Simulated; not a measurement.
# Pt2Si2Yb, a composed functional: a self-consistent calculation at fixed positions

Program: an electronic-structure code (development build), plane waves with its own PAW datasets. The cell is strained, with displaced atoms. It was generated, and needn't be a real material.

## Input

Lengths are in Å, energies in eV and positions fractional. Keys for the starting density, mixing and convergence are left out.

```yaml
crystal:
  lattice:
    - [-0.00256, 4.168091, 0.001482]
    - [4.178034, -0.00256, -0.010967]
    - [2.100918, 2.080984, -5.015074]
  atoms:
    - { symbol: Pt, position: [0.773885, 0.257612, 0.478739] }
    - { symbol: Pt, position: [0.319084, 0.803454, 0.467304] }
    - { symbol: Si, position: [0.436338, 0.311875, 0.256879] }
    - { symbol: Si, position: [0.59411, 0.6264, 0.743165] }
    - { symbol: Yb, position: [0.992896, 0.004195, 0.990517] }
kpoints:
  mp_grid: { grid: [3, 3, 2], shift: [0, 0, 0] }
magnetization:
  spin_polarized: false
scf:
  occupations: { method: fermi_dirac, width: 0.1371 }
hamiltonian:
  pseudopotentials: { kind: paw }
  xc: { preset: r2scan0, exx: 0.14 }
basis:
  ecutwfc: 500
```

## Result

The hybrid ran on the mesh above. Its free energy and density were then corrected to a 5×5×4 mesh, by adding the change that an r2SCAN run showed between the two meshes.

- Free energy: -40153.1504 eV per cell, -8030.6301 eV per atom (its zero depends on the PAW datasets)
- Valence electrons: 68
- k-points at the start of the run: 10
- Spin: not polarised

Electrons near each atom are the smooth valence density's integral over a sphere (radii in Å: Pt 1.40, Si 1.40, Yb 1.40). The spheres may overlap, only waves up to 11 Å⁻¹ are summed, and the values aren't ionic charges.

| Atom | Electrons |
|---|---|
| Pt 1 | 17.39 |
| Pt 2 | 17.60 |
| Si 3 | 4.75 |
| Si 4 | 3.78 |
| Yb 5 | 22.08 |

Long-wave Fourier components of the smooth valence density, as its integral over the cell times exp(-iG·r), in electrons:

| h k l | d, Å | Re | Im |
|---|---|---|---|
| 0 0 1 | 5.010 | -9.09 | -3.83 |
| 0 1 1 | 3.863 | 12.9 | 0.10 |
| 1 0 0 | 3.849 | 11.8 | 2.26 |
| 0 1 0 | 3.849 | 20.4 | -1.62 |
| 1 0 1 | 3.848 | 19.8 | 1.77 |
| 1 -1 0 | 2.953 | -3.46 | 2.74 |
| 1 1 1 | 2.949 | -1.50 | 7.99 |
| 0 1 2 | 2.616 | 17.2 | 1.78 |
| 1 0 -1 | 2.607 | 18.7 | -1.77 |
| 1 0 2 | 2.606 | 14.7 | 2.27 |
| 0 1 -1 | 2.602 | 12.9 | 0.15 |
| 1 -1 -1 | 2.548 | 33.0 | -4.82 |
| 1 1 2 | 2.545 | 32.1 | -0.65 |
| 1 -1 1 | 2.539 | 32.3 | 3.45 |

This state isn't known to be the ground state.
